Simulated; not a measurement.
# O4Ti2V2, r2SCAN +U: a self-consistent calculation at fixed positions

Program: an electronic-structure code (development build), plane waves with its own PAW datasets. The cell is a known structure type with other elements put in, at an estimated volume. It was generated, and needn't be a real material.

## Input

Lengths are in Å, energies in eV and positions fractional. Keys for the starting density, mixing and convergence are left out.

```yaml
crystal:
  lattice:
    - [3.16356095, 0.0, 0.0]
    - [-1.58178047, 2.73972737, 0.0]
    - [0.0, 0.0, 11.93397406]
  atoms:
    - { symbol: O, position: [0.3333, 0.6667, 0.0892] }
    - { symbol: O, position: [0.6666, 0.3333, 0.5892] }
    - { symbol: O, position: [0.3333, 0.6667, 0.4108] }
    - { symbol: O, position: [0.6667, 0.3334, 0.9108] }
    - { symbol: Ti, position: [0.3333, 0.6667, 0.25], spin: 1.0 }
    - { symbol: Ti, position: [0.6666, 0.3333, 0.75], spin: -1.0 }
    - { symbol: V, position: [0.0, 0.0, 0.0], spin: 2.0 }
    - { symbol: V, position: [0.0, 0.0, 0.5], spin: -2.0 }
kpoints:
  mp_grid: { grid: [7, 7, 2], shift: [0.0, 0.0, 0.0] }
magnetization:
  spin_polarized: true
scf:
  occupations: { method: fermi_dirac }
hamiltonian:
  pseudopotentials: { kind: paw }
  xc: r2scan
  hubbard:
    projectors: all-electron-ortho-atomic
    sites:
      - { species: Ti, l: d, u_eff: 4.74 }
      - { species: V, l: d, u_eff: 6.83 }
      - { species: O, l: p, u_eff: 6.74 }
basis:
  ecutwfc: 500
```

## Result

- Free energy: -13103.7193 eV per cell, -1637.9649 eV per atom (its zero depends on the PAW datasets)
- Energy extrapolated to zero smearing: -13103.6903 eV per cell
- Valence electrons: 74
- k-points at the start of the run: 50
- Spin: collinear
- Total spin moment of the cell: about 0.0 μB

Electrons near each atom are the smooth valence density's integral over a sphere (radii in Å: O 0.95, Ti 1.40, V 1.40). The spheres may overlap, only waves up to 11 Å⁻¹ are summed, and the values aren't ionic charges. The spin moments are the program's own, from other spheres that don't overlap.

| Atom | Electrons | Spin moment, μB |
|---|---|---|
| O 1 | 5.92 | -0.02 |
| O 2 | 5.92 | 0.02 |
| O 3 | 5.92 | -0.03 |
| O 4 | 5.92 | 0.03 |
| Ti 5 | 11.02 | 0.75 |
| Ti 6 | 11.02 | -0.75 |
| V 7 | 12.27 | 2.24 |
| V 8 | 12.27 | -2.24 |

Long-wave Fourier components of the smooth valence density, as its integral over the cell times exp(-iG·r), in electrons:

| h k l | d, Å | Re | Im |
|---|---|---|---|
| 0 0 2 | 5.967 | 12.5 | 0.01 |
| 0 0 4 | 2.983 | 19.2 | 0.00 |
| 0 1 0 | 2.740 | 0.25 | 0.02 |
| 1 0 0 | 2.740 | 0.26 | 0.00 |
| 1 -1 0 | 2.740 | 0.24 | -0.03 |
| 0 1 1 | 2.670 | 19.2 | 0.01 |
| 0 1 -1 | 2.670 | -19.2 | -0.01 |
| 1 0 1 | 2.670 | -19.1 | 0.00 |
| 1 0 -1 | 2.670 | 19.1 | 0.01 |
| 1 -1 1 | 2.670 | 19.2 | -0.01 |
| 1 -1 -1 | 2.670 | -19.2 | 0.01 |
| 0 1 2 | 2.490 | 17.1 | -0.02 |
| 0 1 -2 | 2.490 | 17.1 | -0.02 |
| 1 0 2 | 2.490 | 17.1 | 0.01 |

A later search on this cell and these settings reached a state 3.4 meV per atom lower, so the state above isn't the ground state.
